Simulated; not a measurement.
# Se2TlNi2, RPBE: a self-consistent calculation at fixed positions

Program: an electronic-structure code (development build), plane waves with its own PAW datasets. The cell is disordered. It was generated, and needn't be a real material.

## Input

Lengths are in Å, energies in eV and positions fractional. Keys for the starting density, mixing and convergence are left out.

```yaml
crystal:
  lattice:
    - [5.499214, -0.249261, -0.2387]
    - [-0.718517, 4.377747, -0.133378]
    - [-0.443134, 1.07614, 4.823671]
  atoms:
    - { symbol: Se, position: [0.205894, 0.480684, 0.094058] }
    - { symbol: Se, position: [0.955769, 0.877111, 0.236853] }
    - { symbol: Tl, position: [0.651236, 0.26103, 0.392331] }
    - { symbol: Ni, position: [0.624658, 0.667132, 0.799871] }
    - { symbol: Ni, position: [0.205089, 0.120255, 0.697434] }
kpoints:
  mp_grid: { grid: [4, 4, 4], shift: [0.0, 0.5, 0.5] }
magnetization:
  spin_polarized: false
scf:
  occupations: { method: fermi_dirac }
  lower_state_search: "off"
hamiltonian:
  pseudopotentials: { kind: paw }
  xc: rpbe
basis:
  ecutwfc: 420
```

## Result

- Free energy: -34095.9383 eV per cell, -6819.1877 eV per atom (its zero depends on the PAW datasets)
- Energy extrapolated to zero smearing: -34095.8322 eV per cell
- Valence electrons: 81
- k-points at the start of the run: 32
- Spin: not polarised

Electrons near each atom are the smooth valence density's integral over a sphere (radii in Å: Se 1.40, Tl 1.40, Ni 1.38). The spheres may overlap, only waves up to 11 Å⁻¹ are summed, and the values aren't ionic charges.

| Atom | Electrons |
|---|---|
| Se 1 | 14.82 |
| Se 2 | 14.85 |
| Tl 3 | 11.23 |
| Ni 4 | 17.01 |
| Ni 5 | 17.00 |

Long-wave Fourier components of the smooth valence density, as the integral over the cell of the density times exp(-iG·r), in electrons:

| h k l | d, Å | Re | Im |
|---|---|---|---|
| 1 0 0 | 5.364 | 4.10 | -5.30 |
| 0 0 1 | 4.836 | 4.37 | 3.12 |
| 0 1 0 | 4.277 | -0.67 | 1.08 |
| 1 0 -1 | 3.794 | -1.64 | 9.69 |
| 1 -1 0 | 3.687 | 29.3 | -2.63 |
| 0 1 1 | 3.526 | -14.4 | 14.4 |
| 1 0 1 | 3.418 | 7.04 | -22.5 |
| 1 -1 -1 | 3.310 | 3.05 | -2.81 |
| 1 1 0 | 3.081 | -2.58 | -2.05 |
| 0 1 -1 | 2.956 | -13.2 | 9.93 |
| 2 0 0 | 2.682 | -12.7 | -25.4 |
| 1 1 1 | 2.681 | 32.4 | -9.01 |
| 1 -1 1 | 2.660 | 4.63 | 31.0 |
| 1 1 -1 | 2.524 | -42.4 | 19.6 |

This state isn't known to be the ground state. Spin polarisation was switched off, and a magnetic state may lie much lower.
